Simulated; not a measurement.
# Mo2As4, PBE: a self-consistent calculation at fixed positions

Program: an electronic-structure code (development build), plane waves with its own PAW datasets. The cell matches entry 1528382 of the Crystallography Open Database, at 0.987 times its volume per atom.

## Input

Lengths are in Å, energies in eV and positions fractional. Keys for the starting density, mixing and convergence are left out.

```yaml
crystal:
  lattice:
    - [0.0, 3.285468, 0.0]
    - [4.513536, -1.642734, 0.0]
    - [-0.747265, 1.642734, -6.697706]
  atoms:
    - { symbol: Mo, position: [0.8452, 0.3922, 0.7018] }
    - { symbol: Mo, position: [0.1548, 0.6078, 0.2982] }
    - { symbol: As, position: [0.1665, 0.2568, 0.9688] }
    - { symbol: As, position: [0.8785, 0.7432, 0.0312] }
    - { symbol: As, position: [0.5933, 0.8021, 0.6067] }
    - { symbol: As, position: [0.3979, 0.1979, 0.3933] }
kpoints:
  mp_grid: { grid: [6, 4, 3], shift: [0.0, 0.0, 0.0] }
magnetization:
  spin_polarized: false
scf:
  occupations: { method: fermi_dirac }
  lower_state_search: "off"
hamiltonian:
  pseudopotentials: { kind: paw }
  xc: pbe
basis:
  ecutwfc: 420
```

## Result

- Free energy: -29338.0090 eV per cell, -4889.6682 eV per atom (its zero depends on the PAW datasets)
- Energy extrapolated to zero smearing: -29337.9743 eV per cell
- Valence electrons: 88
- k-points at the start of the run: 38
- Spin: not polarised

Electrons near each atom are the smooth valence density's integral over a sphere (radii in Å: Mo 1.40, As 1.40). The spheres may overlap, only waves up to 11 Å⁻¹ are summed, and the values aren't ionic charges.

| Atom | Electrons |
|---|---|
| Mo 1 | 12.89 |
| Mo 2 | 12.89 |
| As 3 | 14.37 |
| As 4 | 14.37 |
| As 5 | 14.26 |
| As 6 | 14.26 |

Long-wave Fourier components of the smooth valence density, as the integral over the cell of the density times exp(-iG·r), in electrons:

| h k l | d, Å | Re | Im |
|---|---|---|---|
| 0 0 1 | 6.698 | -1.94 | 0.00 |
| 0 1 0 | 4.486 | -9.59 | 0.00 |
| 0 1 -1 | 3.934 | -4.81 | 0.00 |
| 0 1 1 | 3.550 | -0.28 | 0.00 |
| 0 0 2 | 3.349 | 10.5 | 0.00 |
| 1 0 0 | 3.032 | 4.68 | -2.21 |
| 1 -1 1 | 3.032 | 4.68 | -2.21 |
| 1 0 1 | 2.982 | 5.95 | -1.98 |
| 1 -1 0 | 2.982 | 5.95 | -1.98 |
| 0 1 -2 | 2.839 | -10.1 | 0.00 |
| 1 0 -1 | 2.585 | 34.2 | -0.64 |
| 1 -1 2 | 2.585 | 34.2 | -0.64 |
| 0 1 2 | 2.551 | 27.5 | 0.00 |
| 1 0 2 | 2.494 | 21.7 | -1.98 |

This state isn't known to be the ground state.
